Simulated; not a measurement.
# Ru2F2Bi2S4, r2SCAN: a self-consistent calculation at fixed positions

Program: an electronic-structure code (development build), plane waves with its own PAW datasets. The cell is a known structure type with other elements put in, at an estimated volume. It was generated, and needn't be a real material.

## Input

Lengths are in Å, energies in eV and positions fractional. Keys for the starting density, mixing and convergence are left out.

```yaml
crystal:
  lattice:
    - [3.915706, 0.0, 0.0]
    - [0.0, 3.915706, 0.0]
    - [0.0, 0.0, 13.260987]
  atoms:
    - { symbol: Ru, position: [0.25, 0.25, 0.1025] }
    - { symbol: Ru, position: [0.75, 0.75, 0.8975] }
    - { symbol: F, position: [0.75, 0.25, 0.0] }
    - { symbol: F, position: [0.25, 0.75, 0.0] }
    - { symbol: Bi, position: [0.25, 0.25, 0.6286] }
    - { symbol: Bi, position: [0.75, 0.75, 0.3714] }
    - { symbol: S, position: [0.25, 0.25, 0.379] }
    - { symbol: S, position: [0.75, 0.75, 0.621] }
    - { symbol: S, position: [0.25, 0.25, 0.811] }
    - { symbol: S, position: [0.75, 0.75, 0.189] }
kpoints:
  mp_grid: { grid: [5, 5, 2], shift: [0.5, 0.5, 0.5] }
magnetization:
  spin_polarized: false
scf:
  occupations: { method: fermi_dirac }
  lower_state_search: "off"
hamiltonian:
  pseudopotentials: { kind: paw }
  xc: r2scan
basis:
  ecutwfc: 500
```

## Result

- Free energy: -41839.7568 eV per cell, -4183.9757 eV per atom (its zero depends on the PAW datasets)
- Energy extrapolated to zero smearing: -41839.5573 eV per cell
- Valence electrons: 100
- k-points at the start of the run: 6
- Spin: not polarised

Electrons near each atom are the smooth valence density's integral over a sphere (radii in Å: Ru 1.40, F 0.96, Bi 1.40, S 1.32). The spheres may overlap, only waves up to 11 Å⁻¹ are summed, and the values aren't ionic charges.

| Atom | Electrons |
|---|---|
| Ru 1 | 14.39 |
| Ru 2 | 14.39 |
| F 3 | 6.65 |
| F 4 | 6.65 |
| Bi 5 | 12.78 |
| Bi 6 | 12.78 |
| S 7 | 5.34 |
| S 8 | 5.34 |
| S 9 | 5.23 |
| S 10 | 5.23 |

Long-wave Fourier components of the smooth valence density, as its integral over the cell times exp(-iG·r), in electrons:

| h k l | d, Å | Re | Im |
|---|---|---|---|
| 0 0 1 | 13.261 | 14.8 | 0.00 |
| 0 0 2 | 6.630 | 13.2 | 0.00 |
| 0 0 3 | 4.420 | 17.5 | 0.00 |
| 0 1 1 | 3.755 | 1.83 | 0.00 |
| 0 1 -1 | 3.755 | -1.83 | 0.00 |
| 1 0 1 | 3.755 | 1.83 | 0.00 |
| 1 0 -1 | 3.755 | -1.83 | 0.00 |
| 0 1 2 | 3.372 | -27.1 | 0.00 |
| 0 1 -2 | 3.372 | 27.1 | 0.00 |
| 1 0 2 | 3.372 | -27.1 | 0.00 |
| 1 0 -2 | 3.372 | 27.1 | 0.00 |
| 0 0 4 | 3.315 | -29.0 | 0.00 |
| 0 1 3 | 2.931 | -13.3 | 0.00 |
| 0 1 -3 | 2.931 | 13.3 | 0.00 |

This state isn't known to be the ground state.
